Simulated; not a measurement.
# S2CuMn, a composed functional: a self-consistent calculation at fixed positions

Program: an electronic-structure code (development build), plane waves with its own PAW datasets. The cell is a known structure type with other elements put in, then strained and with its atoms displaced. It was generated, and needn't be a real material.

## Input

Lengths are in Å, energies in eV and positions fractional. Keys for the starting density, mixing and convergence are left out.

```yaml
crystal:
  lattice:
    - [1.871431, 3.156719, 0.074001]
    - [-1.725366, 3.072389, 0.108686]
    - [-0.056655, 0.172283, 6.139795]
  atoms:
    - { symbol: S, position: [0.350446, 0.315826, 0.768291] }
    - { symbol: S, position: [0.684146, 0.691834, 0.23817] }
    - { symbol: Cu, position: [0.345589, 0.340752, 0.402212], spin: 1.0 }
    - { symbol: Mn, position: [0.004187, 0.000155, 0.001675], spin: -4.5 }
kpoints:
  mp_grid: { grid: [3, 4, 2], shift: [0, 0, 0] }
magnetization:
  spin_polarized: true
scf:
  occupations: { method: fermi_dirac }
hamiltonian:
  pseudopotentials: { kind: paw }
  xc: { exchange: pbe, correlation: pbe, exx: { coeff: 0.069 } }
basis:
  ecutwfc: 420
```

## Result

The hybrid ran on the mesh above. Its free energy and density were then corrected to a 6×6×3 mesh, by adding the change that a PBE run showed between the two meshes.

- Free energy: -12329.6131 eV per cell, -3082.4033 eV per atom (its zero depends on the PAW datasets)
- Valence electrons: 46
- k-points at the start of the run: 14
- Spin: collinear
- Total spin moment of the cell: about -4.0 μB

Electrons near each atom are the smooth valence density's integral over a sphere (radii in Å: S 1.32, Cu 1.40, Mn 1.40). The spheres may overlap, only waves up to 11 Å⁻¹ are summed, and the values aren't ionic charges. The spin moments are the program's own, from other spheres that don't overlap.

| Atom | Electrons | Spin moment, μB |
|---|---|---|
| S 1 | 5.36 | 0.07 |
| S 2 | 5.55 | 0.01 |
| Cu 3 | 18.79 | 0.04 |
| Mn 4 | 14.14 | -3.84 |

Long-wave Fourier components of the smooth valence density, as its integral over the cell times exp(-iG·r), in electrons:

| h k l | d, Å | Re | Im |
|---|---|---|---|
| 0 0 1 | 6.131 | -0.06 | -10.3 |
| 1 0 0 | 3.177 | -0.65 | -12.2 |
| 1 1 0 | 3.108 | 1.34 | 13.8 |
| 0 0 2 | 3.066 | 10.0 | 13.9 |
| 0 1 0 | 3.049 | 0.45 | -12.3 |
| 1 1 1 | 2.840 | 18.0 | -7.21 |
| 1 0 1 | 2.834 | 13.5 | 13.3 |
| 1 0 -1 | 2.808 | 18.9 | 5.11 |
| 0 1 1 | 2.781 | 13.2 | 13.8 |
| 1 1 -1 | 2.710 | 9.77 | -14.1 |
| 0 1 -1 | 2.681 | 18.3 | 5.29 |
| 1 1 2 | 2.249 | -2.91 | -1.31 |
| 1 0 2 | 2.219 | 17.1 | -10.6 |
| 0 1 2 | 2.213 | 17.2 | -10.0 |

This state isn't known to be the ground state.
